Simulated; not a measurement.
# Al2B2O6, CAM-B3LYP: a self-consistent calculation at fixed positions

Program: an electronic-structure code (development build), plane waves with its own PAW datasets. The cell is strained, with displaced atoms. It was generated, and needn't be a real material.

## Input

Lengths are in Å, energies in eV and positions fractional. Keys for the starting density, mixing and convergence are left out.

```yaml
crystal:
  lattice:
    - [4.487227, -0.006289, -0.001599]
    - [-2.24906, 3.880422, 0.013628]
    - [-2.24707, 1.310775, 4.584821]
  atoms:
    - { symbol: Al, position: [0.010659, 0.988245, 0.005562] }
    - { symbol: Al, position: [0.501274, 0.51252, 0.515819] }
    - { symbol: B, position: [0.246505, 0.760411, 0.723612] }
    - { symbol: B, position: [0.756576, 0.240672, 0.245456] }
    - { symbol: O, position: [0.979471, 0.752323, 0.785309] }
    - { symbol: O, position: [0.252674, 0.456832, 0.738988] }
    - { symbol: O, position: [0.572747, 0.054183, 0.768038] }
    - { symbol: O, position: [0.052119, 0.239771, 0.238729] }
    - { symbol: O, position: [0.731914, 0.532826, 0.240689] }
    - { symbol: O, position: [0.434089, 0.925315, 0.262144] }
kpoints:
  mp_grid: { grid: [3, 3, 3], shift: [0, 0, 0] }
magnetization:
  spin_polarized: false
scf:
  occupations: { method: fermi_dirac, width: 0.1161 }
hamiltonian:
  pseudopotentials: { kind: paw }
  xc: cam_b3lyp
basis:
  ecutwfc: 420
```

## Result

The hybrid ran on the mesh above. Its free energy and density were then corrected to a 5×5×4 mesh, by adding the change that a BLYP run showed between the two meshes.

- Free energy: -4821.5887 eV per cell, -482.1589 eV per atom (its zero depends on the PAW datasets)
- Valence electrons: 48
- k-points at the start of the run: 14
- Spin: not polarised

Electrons near each atom are the smooth valence density's integral over a sphere (radii in Å: Al 1.40, B 1.15, O 0.95). The spheres may overlap, only waves up to 11 Å⁻¹ are summed, and the values aren't ionic charges.

| Atom | Electrons |
|---|---|
| Al 1 | 3.74 |
| Al 2 | 3.33 |
| B 3 | 5.48 |
| B 4 | 5.34 |
| O 5 | 6.05 |
| O 6 | 6.07 |
| O 7 | 5.99 |
| O 8 | 6.03 |
| O 9 | 6.00 |
| O 10 | 6.02 |

Long-wave Fourier components of the smooth valence density, as its integral over the cell times exp(-iG·r), in electrons:

| h k l | d, Å | Re | Im |
|---|---|---|---|
| 0 0 1 | 4.580 | 1.51 | -0.10 |
| 1 -1 -1 | 3.745 | 0.46 | -0.25 |
| 1 0 0 | 3.736 | 0.06 | -0.86 |
| 0 1 0 | 3.725 | 0.04 | 0.44 |
| 0 1 1 | 3.386 | -4.60 | 0.32 |
| 1 -1 0 | 3.378 | -5.66 | 0.58 |
| 1 0 -1 | 3.374 | -3.59 | 0.69 |
| 1 -1 -2 | 2.579 | 3.25 | 0.77 |
| 1 0 1 | 2.575 | 5.98 | 1.53 |
| 0 1 -1 | 2.563 | 5.17 | 0.31 |
| 0 0 2 | 2.290 | -22.8 | 1.22 |
| 0 1 2 | 2.249 | -1.83 | 2.26 |
| 2 -1 -1 | 2.244 | -10.2 | 0.76 |
| 1 -2 -1 | 2.243 | -10.8 | 0.79 |

This state isn't known to be the ground state.
